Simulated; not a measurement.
# Ca2H2Cl2, a composed functional: a self-consistent calculation at fixed positions

Program: an electronic-structure code (development build), plane waves with its own PAW datasets. The cell is strained, with displaced atoms. It was generated, and needn't be a real material.

## Input

Lengths are in Å, energies in eV and positions fractional. Keys for the starting density, mixing and convergence are left out.

```yaml
crystal:
  lattice:
    - [3.969736, -0.005753, -0.031957]
    - [-0.005753, 3.890529, -0.01832]
    - [-0.056936, -0.032639, 6.962535]
  atoms:
    - { symbol: Ca, position: [0.023333, 0.517675, 0.131712] }
    - { symbol: Ca, position: [0.498725, 0.006108, 0.845075] }
    - { symbol: H, position: [0.00557, 0.000795, 0.986354] }
    - { symbol: H, position: [0.47586, 0.528921, 0.994102] }
    - { symbol: Cl, position: [0.975251, 0.5326, 0.690965] }
    - { symbol: Cl, position: [0.515778, 0.013179, 0.331826] }
kpoints:
  mp_grid: { grid: [3, 3, 2], shift: [0, 0, 0] }
magnetization:
  spin_polarized: false
scf:
  occupations: { method: fermi_dirac }
hamiltonian:
  pseudopotentials: { kind: paw }
  xc:
    exchange: pbe
    correlation: pbe
    exx: [{ coeff: 0.317, omega: 0.411 }, { coeff: 0.086 }]
basis:
  ecutwfc: 420
```

## Result

The hybrid ran on the mesh above. Its free energy and density were then corrected to a 5×5×3 mesh, by adding the change that a PBE run showed between the two meshes.

- Free energy: -5837.1846 eV per cell, -972.8641 eV per atom (its zero depends on the PAW datasets)
- Valence electrons: 36
- k-points at the start of the run: 10
- Spin: not polarised

Electrons near each atom are the smooth valence density's integral over a sphere (radii in Å: Ca 1.40, H 0.66, Cl 1.28). The spheres may overlap, only waves up to 11 Å⁻¹ are summed, and the values aren't ionic charges.

| Atom | Electrons |
|---|---|
| Ca 1 | 8.42 |
| Ca 2 | 8.42 |
| H 3 | 0.72 |
| H 4 | 0.72 |
| Cl 5 | 6.26 |
| Cl 6 | 6.22 |

Long-wave Fourier components of the smooth valence density, as its integral over the cell times exp(-iG·r), in electrons:

| h k l | d, Å | Re | Im |
|---|---|---|---|
| 0 0 1 | 6.962 | 7.34 | 1.27 |
| 1 0 0 | 3.969 | -0.10 | 0.00 |
| 0 1 0 | 3.890 | 0.14 | 1.24 |
| 0 0 2 | 3.481 | -6.28 | 0.61 |
| 1 0 -1 | 3.473 | 2.12 | 0.69 |
| 1 0 1 | 3.424 | 0.35 | -3.25 |
| 0 1 -1 | 3.410 | -0.82 | -1.78 |
| 0 1 1 | 3.382 | -1.64 | 2.50 |
| 1 -1 0 | 2.783 | -15.0 | -0.88 |
| 1 1 0 | 2.774 | -14.9 | 2.14 |
| 1 0 -2 | 2.638 | 1.44 | 13.3 |
| 0 1 -2 | 2.606 | -2.13 | -14.0 |
| 1 0 2 | 2.596 | 0.21 | -14.2 |
| 1 1 -1 | 2.593 | -3.31 | 1.28 |

This state isn't known to be the ground state.
